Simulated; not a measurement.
# Mo4Se8Ga, PBE: a self-consistent calculation at fixed positions

Program: an electronic-structure code (development build), plane waves with its own PAW datasets. The cell is disordered. It was generated, and needn't be a real material.

## Input

Lengths are in Å, energies in eV and positions fractional. Keys for the starting density, mixing and convergence are left out.

```yaml
crystal:
  lattice:
    - [6.643797, -0.233188, -1.244393]
    - [-0.771093, 5.544186, -0.236374]
    - [-0.299404, 0.255356, 8.14155]
  atoms:
    - { symbol: Mo, position: [0.874462, 0.485193, 0.850227] }
    - { symbol: Mo, position: [0.351032, 0.602856, 0.894201] }
    - { symbol: Mo, position: [0.928613, 0.245073, 0.283357] }
    - { symbol: Mo, position: [0.531725, 0.139295, 0.00269] }
    - { symbol: Se, position: [0.791479, 0.968643, 0.745757] }
    - { symbol: Se, position: [0.002175, 0.76076, 0.447212] }
    - { symbol: Se, position: [0.102308, 0.113997, 0.005512] }
    - { symbol: Se, position: [0.627563, 0.883026, 0.418254] }
    - { symbol: Se, position: [0.38516, 0.235025, 0.649371] }
    - { symbol: Se, position: [0.343091, 0.162761, 0.314915] }
    - { symbol: Se, position: [0.783876, 0.771145, 0.108075] }
    - { symbol: Se, position: [0.694998, 0.400525, 0.499735] }
    - { symbol: Ga, position: [0.258233, 0.639666, 0.25587] }
kpoints:
  mp_grid: { grid: [3, 3, 3], shift: [0.5, 0.5, 0.5] }
magnetization:
  spin_polarized: false
scf:
  occupations: { method: fermi_dirac, width: 0.0341 }
  lower_state_search: "off"
hamiltonian:
  pseudopotentials: { kind: paw }
  xc: pbe
basis:
  ecutwfc: 420
```

## Result

- Free energy: -67348.6009 eV per cell, -5180.6616 eV per atom (its zero depends on the PAW datasets)
- Energy extrapolated to zero smearing: -67348.5769 eV per cell
- Valence electrons: 197
- k-points at the start of the run: 14
- Spin: not polarised

Electrons near each atom are the smooth valence density's integral over a sphere (radii in Å: Mo 1.40, Se 1.40, Ga 1.40). The spheres may overlap, only waves up to 11 Å⁻¹ are summed, and the values aren't ionic charges.

| Atom | Electrons |
|---|---|
| Mo 1 | 12.13 |
| Mo 2 | 12.09 |
| Mo 3 | 12.21 |
| Mo 4 | 12.14 |
| Se 5 | 14.84 |
| Se 6 | 14.84 |
| Se 7 | 14.86 |
| Se 8 | 14.93 |
| Se 9 | 14.83 |
| Se 10 | 15.00 |
| Se 11 | 14.84 |
| Se 12 | 14.92 |
| Ga 13 | 11.76 |

Long-wave Fourier components of the smooth valence density, as the integral over the cell of the density times exp(-iG·r), in electrons:

| h k l | d, Å | Re | Im |
|---|---|---|---|
| 0 0 1 | 7.942 | -3.67 | -15.5 |
| 1 0 0 | 6.503 | -1.22 | 16.3 |
| 1 0 -1 | 5.699 | 19.6 | -3.77 |
| 0 1 0 | 5.524 | 14.6 | -8.99 |
| 0 1 -1 | 4.630 | -6.15 | 5.48 |
| 1 -1 0 | 4.607 | 13.7 | -9.57 |
| 1 0 1 | 4.555 | -1.80 | -16.0 |
| 0 1 1 | 4.445 | 12.0 | -6.39 |
| 1 -1 -1 | 4.217 | 5.15 | 15.8 |
| 0 0 2 | 3.971 | 9.12 | 24.7 |
| 1 1 0 | 3.901 | -19.8 | 21.1 |
| 1 0 -2 | 3.789 | -8.25 | 7.84 |
| 1 -1 1 | 3.788 | 10.3 | 22.6 |
| 1 1 -1 | 3.756 | 11.1 | -18.0 |

This state isn't known to be the ground state.
